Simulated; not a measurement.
# Si2TmFe2, PBE: a self-consistent calculation at fixed positions

Program: an electronic-structure code (development build), plane waves with its own PAW datasets. The cell is a known structure type with other elements put in, then strained and with its atoms displaced. It was generated, and needn't be a real material.

## Input

Lengths are in Å, energies in eV and positions fractional. Keys for the starting density, mixing and convergence are left out.

```yaml
crystal:
  lattice:
    - [0.003757, 3.812064, 0.015336]
    - [3.843921, 0.003757, -0.010481]
    - [1.937731, 1.887583, -5.10387]
  atoms:
    - { symbol: Si, position: [0.325334, 0.367523, 0.271116] }
    - { symbol: Si, position: [0.624945, 0.623699, 0.753116] }
    - { symbol: Tm, position: [0.982019, 0.013608, 0.001253] }
    - { symbol: Fe, position: [0.725627, 0.264334, 0.498395] }
    - { symbol: Fe, position: [0.246961, 0.754688, 0.519633] }
kpoints:
  mp_grid: { grid: [5, 5, 4], shift: [0.5, 0.5, 0.5] }
magnetization:
  spin_polarized: false
scf:
  occupations: { method: fermi_dirac }
  lower_state_search: "off"
hamiltonian:
  pseudopotentials: { kind: paw }
  xc: pbe
basis:
  ecutwfc: 420
```

## Result

- Free energy: -23146.6824 eV per cell, -4629.3365 eV per atom (its zero depends on the PAW datasets)
- Energy extrapolated to zero smearing: -23146.4264 eV per cell
- Valence electrons: 63
- k-points at the start of the run: 50
- Spin: not polarised

Electrons near each atom are the smooth valence density's integral over a sphere (radii in Å: Si 1.40, Tm 1.40, Fe 1.40). The spheres may overlap, only waves up to 11 Å⁻¹ are summed, and the values aren't ionic charges.

| Atom | Electrons |
|---|---|
| Si 1 | 3.93 |
| Si 2 | 3.91 |
| Tm 3 | 20.92 |
| Fe 4 | 16.24 |
| Fe 5 | 16.22 |

Long-wave Fourier components of the smooth valence density, as its integral over the cell times exp(-iG·r), in electrons:

| h k l | d, Å | Re | Im |
|---|---|---|---|
| 0 0 1 | 5.106 | -8.84 | 1.47 |
| 0 1 1 | 3.604 | 14.1 | -1.41 |
| 0 1 0 | 3.591 | 14.2 | -1.51 |
| 1 0 0 | 3.581 | 13.6 | 1.51 |
| 1 0 1 | 3.562 | 18.0 | 1.71 |
| 1 1 1 | 2.709 | -5.07 | 1.13 |
| 1 -1 0 | 2.704 | -5.16 | 0.00 |
| 0 1 2 | 2.555 | 17.2 | -1.93 |
| 0 0 2 | 2.553 | 33.2 | -2.33 |
| 1 0 -1 | 2.549 | 15.1 | 1.97 |
| 0 1 -1 | 2.542 | 17.1 | -1.00 |
| 1 0 2 | 2.529 | 10.8 | 1.49 |
| 1 -1 -1 | 2.399 | 32.3 | 6.69 |
| 1 1 0 | 2.395 | 33.0 | 0.84 |

This state isn't known to be the ground state.
